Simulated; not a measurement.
# B4P2Fe10, a composed functional: a self-consistent calculation at fixed positions

Program: an electronic-structure code (development build), plane waves with its own PAW datasets. The cell is a slab in vacuum. It was generated, and needn't be a real material.

## Input

Lengths are in Å, energies in eV and positions fractional. Keys for the starting density, mixing and convergence are left out.

```yaml
crystal:
  lattice:
    - [5.645056, 0.0, 0.0]
    - [-0.03353, -5.348624, 0.0]
    - [0.0, 0.0, 17.135867]
  atoms:
    - { symbol: B, position: [0.777094, 0.226713, 0.260778] }
    - { symbol: B, position: [0.530057, 0.726994, 0.26407] }
    - { symbol: B, position: [0.016044, 0.478303, 0.262486] }
    - { symbol: B, position: [0.29776, 0.961118, 0.257655] }
    - { symbol: P, position: [0.436805, 0.396789, 0.109545] }
    - { symbol: P, position: [0.914543, 0.891971, 0.11085] }
    - { symbol: Fe, position: [0.411491, 0.349787, 0.257458] }
    - { symbol: Fe, position: [0.900286, 0.867285, 0.262969] }
    - { symbol: Fe, position: [0.576617, 0.04303, 0.174747] }
    - { symbol: Fe, position: [0.734432, 0.531422, 0.176156] }
    - { symbol: Fe, position: [0.237083, 0.702024, 0.177986] }
    - { symbol: Fe, position: [0.079515, 0.185708, 0.174089] }
    - { symbol: Fe, position: [0.599386, 0.741798, 0.039415] }
    - { symbol: Fe, position: [0.750004, 0.223226, 0.046163] }
    - { symbol: Fe, position: [0.253323, 0.078536, 0.042601] }
    - { symbol: Fe, position: [0.112524, 0.597494, 0.041222] }
kpoints:
  mp_grid: { grid: [3, 4, 1], shift: [0.0, 0.0, 0.0] }
magnetization:
  spin_polarized: false
scf:
  occupations: { method: fermi_dirac, width: 0.0629 }
  lower_state_search: "off"
hamiltonian:
  pseudopotentials: { kind: paw }
  xc: { exchange: { b88: 0.28, rpbe: 0.72 }, correlation: lda }
basis:
  ecutwfc: 420
```

## Result

- Free energy: -47319.3648 eV per cell, -2957.4603 eV per atom (its zero depends on the PAW datasets)
- Energy extrapolated to zero smearing: -47319.1477 eV per cell
- Valence electrons: 182
- k-points at the start of the run: 7
- Spin: not polarised

Electrons near each atom are the smooth valence density's integral over a sphere (radii in Å: B 1.15, P 1.39, Fe 1.40). The spheres may overlap, only waves up to 11 Å⁻¹ are summed, and the values aren't ionic charges.

| Atom | Electrons |
|---|---|
| B 1 | 2.90 |
| B 2 | 2.83 |
| B 3 | 2.73 |
| B 4 | 2.95 |
| P 5 | 5.37 |
| P 6 | 5.42 |
| Fe 7 | 16.02 |
| Fe 8 | 15.95 |
| Fe 9 | 16.25 |
| Fe 10 | 16.28 |
| Fe 11 | 16.28 |
| Fe 12 | 16.22 |
| Fe 13 | 15.53 |
| Fe 14 | 15.62 |
| Fe 15 | 15.55 |
| Fe 16 | 15.54 |

Long-wave Fourier components of the smooth valence density, as its integral over the cell times exp(-iG·r), in electrons:

| h k l | d, Å | Re | Im |
|---|---|---|---|
| 0 0 1 | 17.136 | 93.9 | -122 |
| 0 0 2 | 8.568 | -23.2 | -83.2 |
| 0 0 3 | 5.712 | -12.9 | -0.43 |
| 1 0 0 | 5.645 | -2.50 | 0.43 |
| 1 0 1 | 5.362 | -0.59 | 0.47 |
| 1 0 -1 | 5.362 | -2.78 | -2.47 |
| 0 1 0 | 5.349 | 4.79 | 0.46 |
| 0 1 1 | 5.106 | 1.56 | -1.97 |
| 0 1 -1 | 5.106 | 3.94 | 3.71 |
| 1 0 2 | 4.714 | -0.38 | -0.23 |
| 1 0 -2 | 4.714 | 0.56 | -2.96 |
| 0 1 2 | 4.537 | -1.17 | 0.49 |
| 0 1 -2 | 4.537 | 2.26 | 4.57 |
| 0 0 4 | 4.284 | 38.3 | -6.81 |

This state isn't known to be the ground state.
